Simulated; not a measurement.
# Te2CuRh, PBE: a self-consistent calculation at fixed positions

Program: an electronic-structure code (development build), plane waves with its own PAW datasets. The cell is a known structure type with other elements put in, at an estimated volume. It was generated, and needn't be a real material.

## Input

Lengths are in Å, energies in eV and positions fractional. Keys for the starting density, mixing and convergence are left out.

```yaml
crystal:
  lattice:
    - [3.072099, 0.0, 0.0]
    - [0.0, 3.987821, 0.0]
    - [0.0, 0.0, 6.769448]
  atoms:
    - { symbol: Te, position: [0.5, 0.5, 0.779] }
    - { symbol: Cu, position: [0.5, 0.0, 0.539] }
    - { symbol: Rh, position: [0.0, 0.5, 0.462] }
    - { symbol: Te, position: [0.0, 0.0, 0.22] }
kpoints:
  mp_grid: { grid: [6, 5, 3], shift: [0.5, 0.0, 0.0] }
magnetization:
  spin_polarized: false
scf:
  occupations: { method: fermi_dirac }
  lower_state_search: "off"
hamiltonian:
  pseudopotentials: { kind: paw }
  xc: pbe
basis:
  ecutwfc: 420
```

## Result

- Free energy: -26988.0294 eV per cell, -6747.0073 eV per atom (its zero depends on the PAW datasets)
- Energy extrapolated to zero smearing: -26987.9832 eV per cell
- Valence electrons: 68
- k-points at the start of the run: 18
- Spin: not polarised

Electrons near each atom are the smooth valence density's integral over a sphere (radii in Å: Te 1.40, Cu 1.40, Rh 1.40). The spheres may overlap, only waves up to 11 Å⁻¹ are summed, and the values aren't ionic charges.

| Atom | Electrons |
|---|---|
| Te 1 | 14.21 |
| Cu 2 | 18.96 |
| Rh 3 | 16.58 |
| Te 4 | 14.22 |

Long-wave Fourier components of the smooth valence density, as its integral over the cell times exp(-iG·r), in electrons:

| h k l | d, Å | Re | Im |
|---|---|---|---|
| 0 0 1 | 6.769 | -27.1 | 0.71 |
| 0 1 0 | 3.988 | 3.23 | 0.00 |
| 0 1 1 | 3.436 | -3.31 | -13.9 |
| 0 1 -1 | 3.436 | -3.31 | 13.9 |
| 0 0 2 | 3.385 | 4.74 | -1.90 |
| 1 0 0 | 3.072 | -3.84 | 0.00 |
| 1 0 1 | 2.797 | 3.88 | -23.1 |
| 1 0 -1 | 2.797 | 3.88 | 23.1 |
| 0 1 2 | 2.580 | 3.70 | -16.5 |
| 0 1 -2 | 2.580 | 3.70 | 16.5 |
| 1 1 0 | 2.434 | -6.48 | 0.00 |
| 1 -1 0 | 2.434 | -6.48 | 0.00 |
| 1 1 1 | 2.290 | 22.6 | -1.12 |
| 1 1 -1 | 2.290 | 22.6 | 1.12 |

This state isn't known to be the ground state.
